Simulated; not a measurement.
# Tb2CaF8Hf, r2SCAN: a self-consistent calculation at fixed positions

Program: an electronic-structure code (development build), plane waves with its own PAW datasets. The cell is a known structure type with other elements put in, at an estimated volume. It was generated, and needn't be a real material.

## Input

Lengths are in Å, energies in eV and positions fractional. Keys for the starting density, mixing and convergence are left out.

```yaml
crystal:
  lattice:
    - [0.0, 5.44909, 0.0]
    - [5.44909, 0.0, 0.0]
    - [2.724545, 2.724545, -5.615669]
  atoms:
    - { symbol: Tb, position: [0.5, 0.5, 0.0] }
    - { symbol: Ca, position: [0.0, 0.0, 0.0] }
    - { symbol: F, position: [0.557, 0.6979, 0.1796] }
    - { symbol: F, position: [0.3021, 0.7366, 0.8204] }
    - { symbol: F, position: [0.2634, 0.1225, 0.1796] }
    - { symbol: F, position: [0.8775, 0.443, 0.8204] }
    - { symbol: F, position: [0.0072, 0.609, 0.3592] }
    - { symbol: F, position: [0.391, 0.3664, 0.6408] }
    - { symbol: F, position: [0.6336, 0.0318, 0.3592] }
    - { symbol: F, position: [0.9682, 0.9928, 0.6408] }
    - { symbol: Hf, position: [0.25, 0.75, 0.5] }
    - { symbol: Tb, position: [0.75, 0.25, 0.5] }
kpoints:
  mp_grid: { grid: [4, 4, 3], shift: [0.5, 0.5, 0.0] }
magnetization:
  spin_polarized: false
scf:
  occupations: { method: fermi_dirac, width: 0.0114 }
  lower_state_search: standard
hamiltonian:
  pseudopotentials: { kind: paw }
  xc: r2scan
basis:
  ecutwfc: 500
```

## Result

- Free energy: -43950.7667 eV per cell, -3662.5639 eV per atom (its zero depends on the PAW datasets)
- Energy extrapolated to zero smearing: -43950.7656 eV per cell
- Valence electrons: 130
- k-points at the start of the run: 24
- Spin: not polarised

Electrons near each atom are the smooth valence density's integral over a sphere (radii in Å: Tb 1.40, Ca 1.40, F 0.96, Hf 1.40). The spheres may overlap, only waves up to 11 Å⁻¹ are summed, and the values aren't ionic charges.

| Atom | Electrons |
|---|---|
| Tb 1 | 17.49 |
| Ca 2 | 8.36 |
| F 3 | 6.81 |
| F 4 | 6.81 |
| F 5 | 6.81 |
| F 6 | 6.81 |
| F 7 | 6.82 |
| F 8 | 6.82 |
| F 9 | 6.82 |
| F 10 | 6.82 |
| Hf 11 | 23.97 |
| Tb 12 | 17.48 |

Long-wave Fourier components of the smooth valence density, as its integral over the cell times exp(-iG·r), in electrons:

| h k l | d, Å | Re | Im |
|---|---|---|---|
| 0 0 1 | 5.616 | -20.0 | -0.02 |
| 0 1 0 | 4.903 | -8.32 | 10.4 |
| 0 1 1 | 4.903 | -8.33 | -10.4 |
| 1 0 0 | 4.903 | -8.30 | -10.4 |
| 1 0 1 | 4.903 | -8.29 | 10.4 |
| 1 1 1 | 3.853 | -14.4 | -0.02 |
| 1 -1 0 | 3.853 | -14.4 | -0.02 |
| 1 1 0 | 3.177 | 45.5 | -0.19 |
| 1 1 2 | 3.177 | 45.5 | 0.20 |
| 1 -1 1 | 3.177 | 45.5 | -0.16 |
| 1 -1 -1 | 3.177 | 45.6 | 0.18 |
| 0 1 2 | 3.086 | -12.6 | -3.75 |
| 0 1 -1 | 3.086 | -12.6 | 3.72 |
| 1 0 2 | 3.086 | -12.6 | 3.73 |

This state isn't known to be the ground state.
